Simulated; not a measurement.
# Rb2O6N2, PBEsol: a self-consistent calculation at fixed positions

Program: an electronic-structure code (development build), plane waves with its own PAW datasets. The cell is strained, with displaced atoms. It was generated, and needn't be a real material.

## Input

Lengths are in Å, energies in eV and positions fractional. Keys for the starting density, mixing and convergence are left out.

```yaml
crystal:
  lattice:
    - [5.584168, 0.020971, 0.002568]
    - [0.019172, 5.270846, 0.004263]
    - [0.002174, 0.003948, 4.745301]
  atoms:
    - { symbol: Rb, position: [0.995984, 0.499578, 0.599315] }
    - { symbol: Rb, position: [0.503738, 0.000511, 0.399014] }
    - { symbol: O, position: [0.000132, 0.996254, 0.262153] }
    - { symbol: O, position: [0.497072, 0.506569, 0.738236] }
    - { symbol: O, position: [0.189893, 0.995057, 0.870368] }
    - { symbol: O, position: [0.808145, 0.00365, 0.875815] }
    - { symbol: O, position: [0.688021, 0.496291, 0.125123] }
    - { symbol: O, position: [0.318425, 0.496536, 0.132078] }
    - { symbol: "N", position: [0.998758, 0.011559, 0.99459] }
    - { symbol: "N", position: [0.498052, 0.499298, 0.994872] }
kpoints:
  mp_grid: { grid: [3, 4, 4], shift: [0.0, 0.0, 0.5] }
magnetization:
  spin_polarized: false
scf:
  occupations: { method: fermi_dirac, width: 0.0139 }
  lower_state_search: "off"
hamiltonian:
  pseudopotentials: { kind: paw }
  xc: pbesol
basis:
  ecutwfc: 420
```

## Result

- Free energy: -10551.0514 eV per cell, -1055.1051 eV per atom (its zero depends on the PAW datasets)
- Energy extrapolated to zero smearing: -10551.0514 eV per cell
- Valence electrons: 64
- k-points at the start of the run: 24
- Spin: not polarised

Electrons near each atom are the smooth valence density's integral over a sphere (radii in Å: Rb 1.40, O 0.95, N 1.02). The spheres may overlap, only waves up to 11 Å⁻¹ are summed, and the values aren't ionic charges.

| Atom | Electrons |
|---|---|
| Rb 1 | 7.48 |
| Rb 2 | 7.48 |
| O 3 | 5.95 |
| O 4 | 6.07 |
| O 5 | 6.05 |
| O 6 | 6.09 |
| O 7 | 6.05 |
| O 8 | 6.12 |
| N 9 | 6.99 |
| N 10 | 7.22 |

Long-wave Fourier components of the smooth valence density, as the integral over the cell of the density times exp(-iG·r), in electrons:

| h k l | d, Å | Re | Im |
|---|---|---|---|
| 1 0 0 | 5.584 | -0.38 | 0.33 |
| 0 1 0 | 5.271 | -0.02 | -0.20 |
| 0 0 1 | 4.745 | 11.5 | 0.07 |
| 1 1 0 | 3.847 | 14.0 | -0.14 |
| 1 -1 0 | 3.819 | 13.5 | 0.29 |
| 1 0 1 | 3.618 | -0.13 | 1.77 |
| 1 0 -1 | 3.614 | -0.35 | -1.52 |
| 0 1 1 | 3.530 | -0.21 | -2.06 |
| 0 1 -1 | 3.524 | 0.32 | 1.30 |
| 1 1 1 | 2.991 | 17.0 | -0.01 |
| 1 1 -1 | 2.986 | 15.9 | -0.26 |
| 1 -1 -1 | 2.976 | 16.3 | 0.31 |
| 1 -1 1 | 2.974 | 15.9 | -0.08 |
| 2 0 0 | 2.792 | 9.09 | 0.41 |

This state isn't known to be the ground state.
